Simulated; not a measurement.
# ErSi3, PBEsol with spin-orbit coupling: a self-consistent calculation at fixed positions

Program: an electronic-structure code (development build), plane waves with its own PAW datasets. The cell is a known structure type with other elements put in, at an estimated volume. It was generated, and needn't be a real material.

## Input

Lengths are in Å, energies in eV and positions fractional. Keys for the starting density, mixing and convergence are left out.

```yaml
crystal:
  lattice:
    - [4.052805, 0.0, 0.0]
    - [0.0, 4.052805, 0.0]
    - [0.0, 0.0, 4.052805]
  atoms:
    - { symbol: Er, position: [0.0, 0.0, 0.0], spin: 3, spin_axis: [0.0, 0.0, 1.0] }
    - { symbol: Si, position: [0.0, 0.5, 0.5] }
    - { symbol: Si, position: [0.5, 0.0, 0.5] }
    - { symbol: Si, position: [0.5, 0.5, 0.0] }
kpoints:
  mp_grid: { grid: [5, 5, 5], shift: [0.0, 0.0, 0.0] }
magnetization:
  noncollinear: true
  spin_orbit: true
scf:
  occupations: { method: fermi_dirac }
hamiltonian:
  pseudopotentials: { kind: paw_fr }
  xc: pbesol
basis:
  ecutwfc: 420
```

## Result

- Free energy: -13853.3087 eV per cell, -3463.3272 eV per atom (its zero depends on the PAW datasets)
- Energy extrapolated to zero smearing: -13853.1828 eV per cell
- Valence electrons: 34
- k-points at the start of the run: 18
- Spin: spinor wavefunctions
- Total spin moment of the cell: about (0.0, 0.0, 2.1) μB

Electrons near each atom are the smooth valence density's integral over a sphere (radii in Å: Er 1.40, Si 1.40). The spheres may overlap, only waves up to 11 Å⁻¹ are summed, and the values aren't ionic charges. The spin moments are the program's own, under a smooth weight round each atom that overlaps its neighbours', so an atom can show some of a neighbour's spin and they needn't add up to the total.

| Atom | Electrons | Spin moment (x, y, z), μB |
|---|---|---|
| Er 1 | 20.30 | 0.00, 0.00, 2.14 |
| Si 2 | 3.27 | 0.00, 0.00, -0.02 |
| Si 3 | 3.27 | 0.00, 0.00, -0.02 |
| Si 4 | 3.27 | 0.00, 0.00, -0.02 |

Long-wave Fourier components of the smooth valence density, as its integral over the cell times exp(-iG·r), in electrons:

| h k l | d, Å | Re | Im |
|---|---|---|---|
| 0 0 1 | 4.053 | 15.2 | 0.00 |
| 0 1 0 | 4.053 | 15.2 | 0.00 |
| 1 0 0 | 4.053 | 15.2 | 0.00 |
| 0 1 1 | 2.866 | 13.1 | 0.00 |
| 0 1 -1 | 2.866 | 13.1 | 0.00 |
| 1 0 1 | 2.866 | 13.1 | 0.00 |
| 1 0 -1 | 2.866 | 13.1 | 0.00 |
| 1 1 0 | 2.866 | 13.1 | 0.00 |
| 1 -1 0 | 2.866 | 13.1 | 0.00 |
| 1 1 1 | 2.340 | 12.9 | 0.00 |
| 1 1 -1 | 2.340 | 12.9 | 0.00 |
| 1 -1 1 | 2.340 | 12.9 | 0.00 |
| 1 -1 -1 | 2.340 | 12.9 | 0.00 |
| 0 0 2 | 2.026 | 10.3 | 0.00 |

This state isn't known to be the ground state. An open f shell has many self-consistent states, and a run often ends in a higher one.
